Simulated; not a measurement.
# Pb5Sr, B3LYP: a self-consistent calculation at fixed positions

Program: an electronic-structure code (development build), plane waves with its own PAW datasets. The system is an isolated atom, molecule or cluster in a periodic box.

## Input

Lengths are in Å, energies in eV and positions fractional. Keys for the starting density, mixing and convergence are left out.

```yaml
crystal:
  lattice:
    - [13.279104, 0.0, 0.0]
    - [0.0, 13.159107, 0.0]
    - [0.0, 0.0, 12.44883]
  atoms:
    - { symbol: Pb, position: [0.340153578, 0.285332121, 0.531199732] }
    - { symbol: Pb, position: [0.282753713, 0.628810501, 0.698388037] }
    - { symbol: Pb, position: [0.717246287, 0.375728803, 0.488551809] }
    - { symbol: Pb, position: [0.659775251, 0.714667879, 0.658996812] }
    - { symbol: Sr, position: [0.492189223, 0.514861862, 0.54480001] }
    - { symbol: Pb, position: [0.454984542, 0.633676798, 0.301611963] }
kpoints:
  mp_grid: { grid: [1, 1, 1], shift: [0, 0, 0] }
magnetization:
  spin_polarized: true
scf:
  occupations: { method: fermi_dirac }
hamiltonian:
  pseudopotentials: { kind: paw }
  xc: b3lyp
total_charge: 1
basis:
  ecutwfc: 420
```

## Result

- Free energy: -63151.5320 eV per cell, -10525.2553 eV per atom (its zero depends on the PAW datasets)
- Energy extrapolated to zero smearing: -63151.5197 eV per cell
- Valence electrons: 79
- k-points at the start of the run: 1
- Spin: collinear
- Total spin moment of the cell: about 1.0 μB

Electrons near each atom are the smooth valence density's integral over a sphere (radii in Å: Pb 1.40, Sr 1.40). The spheres may overlap, only waves up to 11 Å⁻¹ are summed, and the values aren't ionic charges. The spin moments are the program's own, from other spheres that don't overlap.

| Atom | Electrons | Spin moment, μB |
|---|---|---|
| Pb 1 | 11.83 | -0.90 |
| Pb 2 | 11.82 | -0.75 |
| Pb 3 | 11.82 | 0.14 |
| Pb 4 | 11.82 | 0.91 |
| Sr 5 | 7.95 | 0.05 |
| Pb 6 | 11.86 | 0.86 |

Long-wave Fourier components of the smooth valence density, as its integral over the cell times exp(-iG·r), in electrons:

| h k l | d, Å | Re | Im |
|---|---|---|---|
| 1 0 0 | 13.279 | -41.9 | -4.15 |
| 0 1 0 | 13.159 | -42.7 | 11.1 |
| 0 0 1 | 12.449 | -50.8 | 15.3 |
| 1 1 0 | 9.347 | 23.2 | -7.60 |
| 1 -1 0 | 9.347 | 24.4 | 12.7 |
| 1 0 1 | 9.082 | 28.8 | -2.45 |
| 1 0 -1 | 9.082 | 23.8 | -1.95 |
| 0 1 1 | 9.043 | 18.8 | 2.69 |
| 0 1 -1 | 9.043 | 36.0 | 12.4 |
| 1 1 1 | 7.475 | -18.9 | -4.07 |
| 1 1 -1 | 7.475 | -4.84 | 10.8 |
| 1 -1 1 | 7.475 | -21.3 | 7.15 |
| 1 -1 -1 | 7.475 | -15.8 | 1.04 |
| 2 0 0 | 6.640 | -13.6 | 7.17 |

This state isn't known to be the ground state.
